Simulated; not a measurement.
# SrF6Cr, PBE: a self-consistent calculation at fixed positions

Program: an electronic-structure code (development build), plane waves with its own PAW datasets. The cell is strained, with displaced atoms. It was generated, and needn't be a real material.

## Input

Lengths are in Å, energies in eV and positions fractional. Keys for the starting density, mixing and convergence are left out.

```yaml
crystal:
  lattice:
    - [3.500259, 2.07286, 2.172411]
    - [-3.609418, 2.081895, 2.333914]
    - [-0.046755, -4.166522, 2.263718]
  atoms:
    - { symbol: Sr, position: [0.496318, 0.500068, 0.51566] }
    - { symbol: F, position: [0.247207, 0.88145, 0.253478] }
    - { symbol: F, position: [0.260178, 0.271311, 0.873065] }
    - { symbol: F, position: [0.89091, 0.266478, 0.270813] }
    - { symbol: F, position: [0.723614, 0.111666, 0.735834] }
    - { symbol: F, position: [0.129188, 0.737796, 0.763891] }
    - { symbol: F, position: [0.718308, 0.742397, 0.094788] }
    - { symbol: Cr, position: [0.996482, 0.020905, 0.007032] }
kpoints:
  mp_grid: { grid: [4, 4, 4], shift: [0.5, 0.5, 0.0] }
magnetization:
  spin_polarized: false
scf:
  occupations: { method: fermi_dirac }
  lower_state_search: "off"
hamiltonian:
  pseudopotentials: { kind: paw }
  xc: pbe
basis:
  ecutwfc: 420
```

## Result

- Free energy: -11778.1284 eV per cell, -1472.2661 eV per atom (its zero depends on the PAW datasets)
- Energy extrapolated to zero smearing: -11777.9565 eV per cell
- Valence electrons: 66
- k-points at the start of the run: 32
- Spin: not polarised

Electrons near each atom are the smooth valence density's integral over a sphere (radii in Å: Sr 1.40, F 0.96, Cr 1.40). The spheres may overlap, only waves up to 11 Å⁻¹ are summed, and the values aren't ionic charges.

| Atom | Electrons |
|---|---|
| Sr 1 | 7.94 |
| F 2 | 6.74 |
| F 3 | 6.72 |
| F 4 | 6.74 |
| F 5 | 6.74 |
| F 6 | 6.72 |
| F 7 | 6.71 |
| Cr 8 | 15.55 |

Long-wave Fourier components of the smooth valence density, as its integral over the cell times exp(-iG·r), in electrons:

| h k l | d, Å | Re | Im |
|---|---|---|---|
| 0 1 0 | 4.652 | 11.7 | -1.13 |
| 0 0 1 | 4.596 | 13.3 | 1.21 |
| 1 0 0 | 4.466 | 11.2 | -0.71 |
| 0 1 -1 | 3.596 | 10.7 | 2.12 |
| 1 0 -1 | 3.587 | 10.3 | 1.95 |
| 1 -1 0 | 3.552 | 9.92 | 2.79 |
| 0 1 1 | 3.019 | 15.8 | 0.01 |
| 1 1 0 | 2.970 | 16.1 | -0.90 |
| 1 0 1 | 2.921 | 15.6 | -2.11 |
| 1 -1 -1 | 2.851 | 13.1 | 1.20 |
| 1 1 -1 | 2.831 | 14.3 | 0.28 |
| 1 -1 1 | 2.772 | 12.8 | 1.15 |
| 0 2 0 | 2.326 | -6.39 | -0.91 |
| 0 0 2 | 2.298 | -5.78 | 0.41 |

This state isn't known to be the ground state.
